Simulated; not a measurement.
# N8Si6, r2SCAN: a self-consistent calculation at fixed positions

Program: an electronic-structure code (development build), plane waves with its own PAW datasets. The cell matches entry 1534043 of the Crystallography Open Database, at 1.024 times its volume per atom.

## Input

Lengths are in Å, energies in eV and positions fractional. Keys for the starting density, mixing and convergence are left out.

```yaml
crystal:
  lattice:
    - [-3.26265539, 3.26265539, 3.26265539]
    - [3.26265539, -3.26265539, 3.26265539]
    - [3.26265539, 3.26265539, -3.26265539]
  atoms:
    - { symbol: "N", position: [0.5628, 0.5628, 0.5628] }
    - { symbol: "N", position: [0.4372, 0.5, 0.0] }
    - { symbol: "N", position: [0.5, 0.0, 0.9372] }
    - { symbol: "N", position: [0.0, 0.4372, 0.5] }
    - { symbol: "N", position: [0.9372, 0.5, 0.0] }
    - { symbol: "N", position: [0.0628, 0.0628, 0.0628] }
    - { symbol: "N", position: [0.0, 0.9372, 0.5] }
    - { symbol: "N", position: [0.5, 0.0, 0.4372] }
    - { symbol: Si, position: [0.25, 0.125, 0.875] }
    - { symbol: Si, position: [0.875, 0.25, 0.125] }
    - { symbol: Si, position: [0.75, 0.375, 0.625] }
    - { symbol: Si, position: [0.625, 0.75, 0.375] }
    - { symbol: Si, position: [0.125, 0.875, 0.25] }
    - { symbol: Si, position: [0.375, 0.625, 0.75] }
kpoints:
  mp_grid: { grid: [4, 4, 4], shift: [0.5, 0.5, 0.5] }
magnetization:
  spin_polarized: false
scf:
  occupations: { method: methfessel_paxton, width: 0.2032 }
  lower_state_search: "off"
hamiltonian:
  pseudopotentials: { kind: paw }
  xc: r2scan
basis:
  ecutwfc: 500
```

## Result

- Free energy: -6929.2923 eV per cell, -494.9494 eV per atom (its zero depends on the PAW datasets)
- Energy extrapolated to zero smearing: -6929.2923 eV per cell
- Valence electrons: 64
- k-points at the start of the run: 6
- Spin: not polarised

Electrons near each atom are the smooth valence density's integral over a sphere (radii in Å: N 1.02, Si 1.40). The spheres may overlap, only waves up to 11 Å⁻¹ are summed, and the values aren't ionic charges.

| Atom | Electrons |
|---|---|
| N 1 | 5.32 |
| N 2 | 5.32 |
| N 3 | 5.32 |
| N 4 | 5.32 |
| N 5 | 5.32 |
| N 6 | 5.32 |
| N 7 | 5.32 |
| N 8 | 5.32 |
| Si 9 | 5.31 |
| Si 10 | 5.31 |
| Si 11 | 5.31 |
| Si 12 | 5.31 |
| Si 13 | 5.31 |
| Si 14 | 5.31 |

Long-wave Fourier components of the smooth valence density, as its integral over the cell times exp(-iG·r), in electrons:

| h k l | d, Å | Re | Im |
|---|---|---|---|
| 0 1 1 | 2.664 | -0.85 | -6.39 |
| 0 1 -2 | 2.664 | -0.85 | -6.39 |
| 0 2 -1 | 2.664 | 0.85 | -6.39 |
| 1 0 1 | 2.664 | -0.85 | -6.39 |
| 1 0 -2 | 2.664 | 0.85 | 6.39 |
| 1 1 0 | 2.664 | -0.85 | -6.39 |
| 1 1 -2 | 2.664 | 0.85 | 6.39 |
| 1 -2 0 | 2.664 | -0.85 | -6.39 |
| 1 -2 1 | 2.664 | 0.85 | 6.39 |
| 2 0 -1 | 2.664 | -0.85 | 6.39 |
| 2 -1 0 | 2.664 | 0.85 | -6.39 |
| 2 -1 -1 | 2.664 | 0.85 | -6.39 |
| 0 0 2 | 2.307 | 18.0 | 0.00 |
| 0 2 0 | 2.307 | 18.0 | 0.00 |

This state isn't known to be the ground state.
